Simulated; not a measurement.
# Mo2K4O8, PBE: a self-consistent calculation at fixed positions

Program: an electronic-structure code (development build), plane waves with its own PAW datasets. The cell is a known structure type with other elements put in, at an estimated volume. It was generated, and needn't be a real material.

## Input

Lengths are in Å, energies in eV and positions fractional. Keys for the starting density, mixing and convergence are left out.

```yaml
crystal:
  lattice:
    - [0.0, 5.98045, 0.0]
    - [6.131085, -2.990225, 0.0]
    - [3.245444, 0.0, -6.761648]
  atoms:
    - { symbol: Mo, position: [0.174, 0.348, 0.773] }
    - { symbol: Mo, position: [0.826, 0.652, 0.227] }
    - { symbol: K, position: [0.515, 0.03, 0.763] }
    - { symbol: K, position: [0.485, 0.97, 0.237] }
    - { symbol: O, position: [0.336, 0.672, 0.623] }
    - { symbol: O, position: [0.664, 0.328, 0.377] }
    - { symbol: O, position: [0.084, 0.168, 0.649] }
    - { symbol: O, position: [0.916, 0.832, 0.351] }
    - { symbol: K, position: [0.848, 0.696, 0.731] }
    - { symbol: K, position: [0.152, 0.304, 0.269] }
    - { symbol: O, position: [0.38, 0.282, 0.926] }
    - { symbol: O, position: [0.098, 0.718, 0.074] }
    - { symbol: O, position: [0.62, 0.718, 0.074] }
    - { symbol: O, position: [0.902, 0.282, 0.926] }
kpoints:
  mp_grid: { grid: [4, 3, 3], shift: [0.0, 0.0, 0.0] }
magnetization:
  spin_polarized: false
scf:
  occupations: { method: tetrahedron }
  lower_state_search: "off"
hamiltonian:
  pseudopotentials: { kind: paw }
  xc: pbe
basis:
  ecutwfc: 420
```

## Result

- Free energy: -20612.5019 eV per cell, -1472.3216 eV per atom (its zero depends on the PAW datasets)
- Valence electrons: 112
- k-points at the start of the run: 19
- Spin: not polarised

Electrons near each atom are the smooth valence density's integral over a sphere (radii in Å: Mo 1.40, K 1.40, O 0.95). The spheres may overlap, only waves up to 11 Å⁻¹ are summed, and the values aren't ionic charges.

| Atom | Electrons |
|---|---|
| Mo 1 | 14.55 |
| Mo 2 | 14.55 |
| K 3 | 7.86 |
| K 4 | 7.86 |
| O 5 | 5.69 |
| O 6 | 5.69 |
| O 7 | 5.78 |
| O 8 | 5.78 |
| K 9 | 7.86 |
| K 10 | 7.86 |
| O 11 | 5.72 |
| O 12 | 5.72 |
| O 13 | 5.72 |
| O 14 | 5.72 |

Long-wave Fourier components of the smooth valence density, as its integral over the cell times exp(-iG·r), in electrons:

| h k l | d, Å | Re | Im |
|---|---|---|---|
| 0 0 1 | 6.762 | 8.48 | 0.00 |
| 0 1 1 | 5.639 | 14.4 | 0.00 |
| 0 1 0 | 5.527 | -7.70 | 0.00 |
| 1 0 0 | 5.260 | 8.93 | 0.00 |
| 1 -1 0 | 5.260 | 8.93 | 0.00 |
| 1 0 1 | 4.641 | 16.0 | 0.00 |
| 1 -1 -1 | 4.641 | 16.0 | 0.00 |
| 1 0 -1 | 3.791 | -17.1 | 0.00 |
| 1 -1 1 | 3.791 | -17.1 | 0.00 |
| 0 1 2 | 3.678 | 21.8 | 0.00 |
| 0 1 -1 | 3.586 | -18.2 | 0.00 |
| 0 0 2 | 3.381 | -29.0 | 0.00 |
| 1 1 1 | 3.357 | -9.89 | 0.00 |
| 1 -2 -1 | 3.357 | -9.89 | 0.00 |

This state isn't known to be the ground state.
